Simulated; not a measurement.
# Cu2Bi4S8K2As, a composed functional: a self-consistent calculation at fixed positions

Program: an electronic-structure code (development build), plane waves with its own PAW datasets. The cell is a crystal's, with a point defect. It was generated, and needn't be a real material.

## Input

Lengths are in Å, energies in eV and positions fractional. Keys for the starting density, mixing and convergence are left out.

```yaml
crystal:
  lattice:
    - [4.283259, 0.032005, -0.064753]
    - [2.086914, -6.995172, -0.215874]
    - [0.229263, -0.380028, -14.917665]
  atoms:
    - { symbol: Cu, position: [0.131415, 0.691761, 0.526736], spin: 1.0 }
    - { symbol: Cu, position: [0.861938, 0.29287, 0.023299], spin: 1.0 }
    - { symbol: Bi, position: [0.374632, 0.219752, 0.836153] }
    - { symbol: Bi, position: [0.62314, 0.784988, 0.328964] }
    - { symbol: S, position: [0.291964, 0.47539, 0.35497] }
    - { symbol: S, position: [0.729475, 0.519218, 0.86466] }
    - { symbol: S, position: [0.277607, 0.457384, 0.633324] }
    - { symbol: S, position: [0.737428, 0.552666, 0.13298] }
    - { symbol: Bi, position: [0.645013, 0.679075, 0.710014] }
    - { symbol: Bi, position: [0.366548, 0.274033, 0.202683] }
    - { symbol: S, position: [0.004616, 0.946919, 0.77691] }
    - { symbol: S, position: [0.9717, 0.037343, 0.278262] }
    - { symbol: K, position: [0.104946, 0.759861, 0.997452] }
    - { symbol: K, position: [0.888211, 0.225681, 0.498271] }
    - { symbol: S, position: [0.435203, 0.129391, 0.998928] }
    - { symbol: S, position: [0.559911, 0.877639, 0.498808] }
    - { symbol: As, position: [0.610785, 0.886297, 0.144883] }
kpoints:
  mp_grid: { grid: [5, 3, 2], shift: [0.0, 0.5, 0.5] }
magnetization:
  spin_polarized: true
scf:
  occupations: { method: fermi_dirac }
hamiltonian:
  pseudopotentials: { kind: paw }
  xc: { exchange: rpbe, correlation: lda }
total_charge: -1
basis:
  ecutwfc: 420
```

## Result

- Free energy: -78767.0500 eV per cell, -4633.3559 eV per atom (its zero depends on the PAW datasets)
- Energy extrapolated to zero smearing: -78766.9422 eV per cell
- Valence electrons: 180
- k-points at the start of the run: 15
- Spin: collinear, with every site's spin moment under 0.01 μB

Electrons near each atom are the smooth valence density's integral over a sphere (radii in Å: Cu 1.40, Bi 1.40, S 1.32, K 1.40, As 1.40). The spheres may overlap, only waves up to 11 Å⁻¹ are summed, and the values aren't ionic charges.

| Atom | Electrons |
|---|---|
| Cu 1 | 18.42 |
| Cu 2 | 18.32 |
| Bi 3 | 12.68 |
| Bi 4 | 12.72 |
| S 5 | 5.27 |
| S 6 | 5.36 |
| S 7 | 5.34 |
| S 8 | 5.36 |
| Bi 9 | 12.65 |
| Bi 10 | 12.67 |
| S 11 | 5.24 |
| S 12 | 5.33 |
| K 13 | 7.88 |
| K 14 | 7.83 |
| S 15 | 5.46 |
| S 16 | 5.37 |
| As 17 | 14.10 |

Long-wave Fourier components of the smooth valence density, as its integral over the cell times exp(-iG·r), in electrons:

| h k l | d, Å | Re | Im |
|---|---|---|---|
| 0 0 1 | 14.897 | 10.5 | -11.6 |
| 0 0 2 | 7.449 | 8.39 | -11.7 |
| 0 1 0 | 7.003 | -4.31 | 7.91 |
| 0 1 1 | 6.469 | 5.91 | -47.6 |
| 0 1 -1 | 6.215 | 8.99 | -22.8 |
| 0 1 2 | 5.240 | 1.26 | 0.61 |
| 0 1 -2 | 4.975 | -14.9 | -7.73 |
| 0 0 3 | 4.966 | -11.8 | -2.98 |
| 0 1 3 | 4.154 | -5.51 | -0.38 |
| 1 0 0 | 4.113 | -7.27 | 9.22 |
| 1 1 0 | 4.076 | -15.0 | 1.67 |
| 1 0 1 | 3.980 | 2.18 | 24.8 |
| 1 1 1 | 3.977 | -6.74 | -4.51 |
| 0 1 -3 | 3.955 | -13.3 | 4.55 |

This state isn't known to be the ground state.
